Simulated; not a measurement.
# Cl6Ga2, PBE: a self-consistent calculation at fixed positions

Program: an electronic-structure code (development build), plane waves with its own PAW datasets. The cell is strained, with displaced atoms. It was generated, and needn't be a real material.

## Input

Lengths are in Å, energies in eV and positions fractional. Keys for the starting density, mixing and convergence are left out.

```yaml
crystal:
  lattice:
    - [-0.008491, 6.914389, -0.012916]
    - [5.907522, -3.464594, 0.024386]
    - [-1.860427, 3.470288, -5.780054]
  atoms:
    - { symbol: Cl, position: [0.753987, 0.040643, 0.010856] }
    - { symbol: Cl, position: [0.257576, 0.01251, 0.993216] }
    - { symbol: Cl, position: [0.287652, 0.205969, 0.56562] }
    - { symbol: Cl, position: [0.671338, 0.82047, 0.462405] }
    - { symbol: Cl, position: [0.1847, 0.561385, 0.201106] }
    - { symbol: Cl, position: [0.815727, 0.459476, 0.822758] }
    - { symbol: Ga, position: [0.358208, 0.925005, 0.214356] }
    - { symbol: Ga, position: [0.652705, 0.089716, 0.777756] }
kpoints:
  mp_grid: { grid: [3, 3, 3], shift: [0.5, 0.5, 0.0] }
magnetization:
  spin_polarized: false
scf:
  occupations: { method: methfessel_paxton, width: 0.1174 }
  lower_state_search: "off"
hamiltonian:
  pseudopotentials: { kind: paw }
  xc: pbe
basis:
  ecutwfc: 420
```

## Result

- Free energy: -14051.5348 eV per cell, -1756.4419 eV per atom (its zero depends on the PAW datasets)
- Energy extrapolated to zero smearing: -14051.5348 eV per cell
- Valence electrons: 68
- k-points at the start of the run: 14
- Spin: not polarised

Electrons near each atom are the smooth valence density's integral over a sphere (radii in Å: Cl 1.28, Ga 1.40). The spheres may overlap, only waves up to 11 Å⁻¹ are summed, and the values aren't ionic charges.

| Atom | Electrons |
|---|---|
| Cl 1 | 6.25 |
| Cl 2 | 6.23 |
| Cl 3 | 6.17 |
| Cl 4 | 6.27 |
| Cl 5 | 6.23 |
| Cl 6 | 6.25 |
| Ga 7 | 12.23 |
| Ga 8 | 12.55 |

Long-wave Fourier components of the smooth valence density, as its integral over the cell times exp(-iG·r), in electrons:

| h k l | d, Å | Re | Im |
|---|---|---|---|
| 0 0 1 | 5.768 | 9.19 | 0.67 |
| 1 -1 1 | 5.637 | -14.0 | -1.34 |
| 1 0 0 | 5.615 | -13.2 | -0.09 |
| 0 1 0 | 5.614 | 23.7 | -2.43 |
| 1 0 1 | 4.934 | -20.0 | 1.04 |
| 1 -1 0 | 4.927 | -20.4 | 0.78 |
| 0 1 -1 | 4.839 | -10.1 | -1.25 |
| 0 1 1 | 3.517 | 19.9 | -1.62 |
| 1 -1 2 | 3.495 | 23.4 | 0.17 |
| 1 0 -1 | 3.482 | 20.8 | -0.01 |
| 2 -1 1 | 3.457 | 27.1 | 1.31 |
| 1 -2 1 | 3.424 | -11.8 | -2.24 |
| 1 1 0 | 3.416 | -10.7 | -0.22 |
| 1 0 2 | 3.008 | -7.32 | 1.30 |

This state isn't known to be the ground state.
